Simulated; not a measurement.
# Pt4Al4Ca4, PBE: a self-consistent calculation at fixed positions

Program: an electronic-structure code (development build), plane waves with its own PAW datasets. The cell is strained, with displaced atoms. It was generated, and needn't be a real material.

## Input

Lengths are in Å, energies in eV and positions fractional. Keys for the starting density, mixing and convergence are left out.

```yaml
crystal:
  lattice:
    - [7.255066, -0.134274, 0.106373]
    - [-0.080385, 4.448599, 0.06599]
    - [0.115222, 0.119399, 7.698141]
  atoms:
    - { symbol: Pt, position: [0.781906, 0.253591, 0.374738] }
    - { symbol: Pt, position: [0.688082, 0.722544, 0.854508] }
    - { symbol: Pt, position: [0.258233, 0.251013, 0.133338] }
    - { symbol: Pt, position: [0.19473, 0.735771, 0.634838] }
    - { symbol: Al, position: [0.146876, 0.247239, 0.429201] }
    - { symbol: Al, position: [0.321437, 0.727676, 0.953325] }
    - { symbol: Al, position: [0.659146, 0.205948, 0.031275] }
    - { symbol: Al, position: [0.861629, 0.758018, 0.575753] }
    - { symbol: Ca, position: [0.481447, 0.708206, 0.3526] }
    - { symbol: Ca, position: [0.032938, 0.25577, 0.846106] }
    - { symbol: Ca, position: [0.960905, 0.719205, 0.15877] }
    - { symbol: Ca, position: [0.522943, 0.24648, 0.687145] }
kpoints:
  mp_grid: { grid: [3, 4, 3], shift: [0.5, 0.5, 0.0] }
magnetization:
  spin_polarized: false
scf:
  occupations: { method: fermi_dirac }
  lower_state_search: "off"
hamiltonian:
  pseudopotentials: { kind: paw }
  xc: pbe
basis:
  ecutwfc: 420
```

## Result

- Free energy: -59519.6770 eV per cell, -4959.9731 eV per atom (its zero depends on the PAW datasets)
- Energy extrapolated to zero smearing: -59519.5662 eV per cell
- Valence electrons: 124
- k-points at the start of the run: 18
- Spin: not polarised

Electrons near each atom are the smooth valence density's integral over a sphere (radii in Å: Pt 1.40, Al 1.40, Ca 1.40). The spheres may overlap, only waves up to 11 Å⁻¹ are summed, and the values aren't ionic charges.

| Atom | Electrons |
|---|---|
| Pt 1 | 16.96 |
| Pt 2 | 17.09 |
| Pt 3 | 17.08 |
| Pt 4 | 17.04 |
| Al 5 | 2.18 |
| Al 6 | 2.15 |
| Al 7 | 2.07 |
| Al 8 | 2.23 |
| Ca 9 | 8.47 |
| Ca 10 | 8.61 |
| Ca 11 | 8.54 |
| Ca 12 | 8.59 |

Long-wave Fourier components of the smooth valence density, as its integral over the cell times exp(-iG·r), in electrons:

| h k l | d, Å | Re | Im |
|---|---|---|---|
| 0 0 1 | 7.693 | -0.01 | 2.76 |
| 1 0 0 | 7.249 | 2.14 | -0.19 |
| 1 0 1 | 5.358 | 2.52 | -5.71 |
| 1 0 -1 | 5.197 | 3.51 | 0.86 |
| 0 1 0 | 4.445 | -7.32 | -0.66 |
| 0 1 1 | 3.902 | -18.6 | -1.88 |
| 1 -1 0 | 3.854 | 1.45 | 1.42 |
| 0 0 2 | 3.846 | -15.1 | 1.75 |
| 0 1 -1 | 3.798 | 17.8 | -1.76 |
| 1 1 0 | 3.728 | -0.57 | -2.98 |
| 2 0 0 | 3.624 | -20.5 | -10.9 |
| 1 -1 -1 | 3.461 | 27.9 | 1.88 |
| 1 0 2 | 3.441 | -38.8 | -7.90 |
| 1 -1 1 | 3.431 | 31.7 | -0.27 |

This state isn't known to be the ground state.
